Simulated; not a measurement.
# CaMgC2S6, PBE: a self-consistent calculation at fixed positions

Program: an electronic-structure code (development build), plane waves with its own PAW datasets. The cell is a known structure type with other elements put in, then strained and with its atoms displaced. It was generated, and needn't be a real material.

## Input

Lengths are in Å, energies in eV and positions fractional. Keys for the starting density, mixing and convergence are left out.

```yaml
crystal:
  lattice:
    - [5.752043, -0.025234, -0.005718]
    - [-2.897874, 5.008014, 0.017228]
    - [-2.889648, 1.696149, 6.340358]
  atoms:
    - { symbol: Ca, position: [0.000716, 0.993252, 0.001381] }
    - { symbol: Mg, position: [0.481661, 0.506179, 0.51117] }
    - { symbol: C, position: [0.757027, 0.254763, 0.266809] }
    - { symbol: C, position: [0.250997, 0.764457, 0.726229] }
    - { symbol: S, position: [0.037014, 0.258155, 0.269912] }
    - { symbol: S, position: [0.718734, 0.485485, 0.250593] }
    - { symbol: S, position: [0.512082, 0.957639, 0.27164] }
    - { symbol: S, position: [0.947688, 0.7061, 0.734664] }
    - { symbol: S, position: [0.285841, 0.515888, 0.749059] }
    - { symbol: S, position: [0.488052, 0.047922, 0.729072] }
kpoints:
  mp_grid: { grid: [4, 4, 3], shift: [0.0, 0.0, 0.5] }
magnetization:
  spin_polarized: false
scf:
  occupations: { method: cold, width: 0.271 }
  lower_state_search: "off"
hamiltonian:
  pseudopotentials: { kind: paw }
  xc: pbe
basis:
  ecutwfc: 420
```

## Result

- Free energy: -9653.8555 eV per cell, -965.3856 eV per atom (its zero depends on the PAW datasets)
- Energy extrapolated to zero smearing: -9653.8555 eV per cell
- Valence electrons: 64
- k-points at the start of the run: 26
- Spin: not polarised

Electrons near each atom are the smooth valence density's integral over a sphere (radii in Å: Ca 1.40, Mg 1.40, C 1.06, S 1.32). The spheres may overlap, only waves up to 11 Å⁻¹ are summed, and the values aren't ionic charges.

| Atom | Electrons |
|---|---|
| Ca 1 | 8.45 |
| Mg 2 | 9.22 |
| C 3 | 5.20 |
| C 4 | 5.10 |
| S 5 | 5.92 |
| S 6 | 6.29 |
| S 7 | 5.97 |
| S 8 | 5.86 |
| S 9 | 6.17 |
| S 10 | 6.06 |

Long-wave Fourier components of the smooth valence density, as its integral over the cell times exp(-iG·r), in electrons:

| h k l | d, Å | Re | Im |
|---|---|---|---|
| 0 0 1 | 6.333 | -3.94 | 0.53 |
| 1 -1 -1 | 4.844 | -2.19 | -1.89 |
| 0 1 0 | 4.824 | -2.32 | 0.38 |
| 1 0 0 | 4.806 | -2.75 | -0.57 |
| 0 1 1 | 4.432 | 1.91 | -1.24 |
| 1 -1 0 | 4.419 | 3.49 | 0.52 |
| 1 0 -1 | 4.399 | 3.21 | 2.01 |
| 1 -1 -2 | 3.453 | 24.7 | 2.09 |
| 1 0 1 | 3.434 | 23.9 | 0.06 |
| 0 1 -1 | 3.432 | 23.0 | 0.98 |
| 0 0 2 | 3.166 | -8.69 | -1.19 |
| 0 1 2 | 3.033 | 1.64 | 1.69 |
| 1 -1 1 | 3.019 | 1.58 | -1.17 |
| 1 0 -2 | 3.016 | 0.90 | -2.24 |

This state isn't known to be the ground state.
